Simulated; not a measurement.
# Cs2ZrF6, a composed functional: a self-consistent calculation at fixed positions

Program: an electronic-structure code (development build), plane waves with its own PAW datasets. The cell is a known structure type with other elements put in, at an estimated volume. It was generated, and needn't be a real material.

## Input

Lengths are in Å, energies in eV and positions fractional. Keys for the starting density, mixing and convergence are left out.

```yaml
crystal:
  lattice:
    - [0.0, 4.416404, 4.416404]
    - [4.416404, 0.0, 4.416404]
    - [4.416404, 4.416404, 0.0]
  atoms:
    - { symbol: Cs, position: [0.25, 0.25, 0.25] }
    - { symbol: Cs, position: [0.75, 0.75, 0.75] }
    - { symbol: Zr, position: [0.0, 0.0, 0.0] }
    - { symbol: F, position: [0.2306, 0.7694, 0.2306] }
    - { symbol: F, position: [0.2306, 0.7694, 0.7694] }
    - { symbol: F, position: [0.7694, 0.2306, 0.7694] }
    - { symbol: F, position: [0.7694, 0.2306, 0.2306] }
    - { symbol: F, position: [0.2306, 0.2306, 0.7694] }
    - { symbol: F, position: [0.7694, 0.7694, 0.2306] }
kpoints:
  mp_grid: { grid: [4, 4, 4], shift: [0.0, 0.0, 0.0] }
magnetization:
  spin_polarized: false
scf:
  occupations: { method: fermi_dirac, width: 0.0946 }
  lower_state_search: "off"
hamiltonian:
  pseudopotentials: { kind: paw }
  xc: { exchange: r2scan, correlation: pbe }
basis:
  ecutwfc: 500
```

## Result

- Free energy: -20439.3008 eV per cell, -2271.0334 eV per atom (its zero depends on the PAW datasets)
- Energy extrapolated to zero smearing: -20439.3008 eV per cell
- Valence electrons: 72
- k-points at the start of the run: 8
- Spin: not polarised

Electrons near each atom are the smooth valence density's integral over a sphere (radii in Å: Cs 1.40, Zr 1.40, F 0.96). The spheres may overlap, only waves up to 11 Å⁻¹ are summed, and the values aren't ionic charges.

| Atom | Electrons |
|---|---|
| Cs 1 | 6.72 |
| Cs 2 | 6.72 |
| Zr 3 | 10.37 |
| F 4 | 6.76 |
| F 5 | 6.76 |
| F 6 | 6.76 |
| F 7 | 6.76 |
| F 8 | 6.76 |
| F 9 | 6.76 |

Long-wave Fourier components of the smooth valence density, as the integral over the cell of the density times exp(-iG·r), in electrons:

| h k l | d, Å | Re | Im |
|---|---|---|---|
| 0 0 1 | 5.100 | 13.4 | 0.00 |
| 0 1 0 | 5.100 | 13.4 | 0.00 |
| 1 0 0 | 5.100 | 13.4 | 0.00 |
| 1 1 1 | 5.100 | 13.4 | 0.00 |
| 0 1 1 | 4.416 | 10.8 | 0.00 |
| 1 0 1 | 4.416 | 10.8 | 0.00 |
| 1 1 0 | 4.416 | 10.8 | 0.00 |
| 0 1 -1 | 3.123 | 1.90 | 0.00 |
| 1 0 -1 | 3.123 | 1.90 | 0.00 |
| 1 1 2 | 3.123 | 1.90 | 0.00 |
| 1 2 1 | 3.123 | 1.90 | 0.00 |
| 1 -1 0 | 3.123 | 1.90 | 0.00 |
| 2 1 1 | 3.123 | 1.90 | 0.00 |
| 0 1 2 | 2.663 | 3.85 | 0.00 |

This state isn't known to be the ground state.
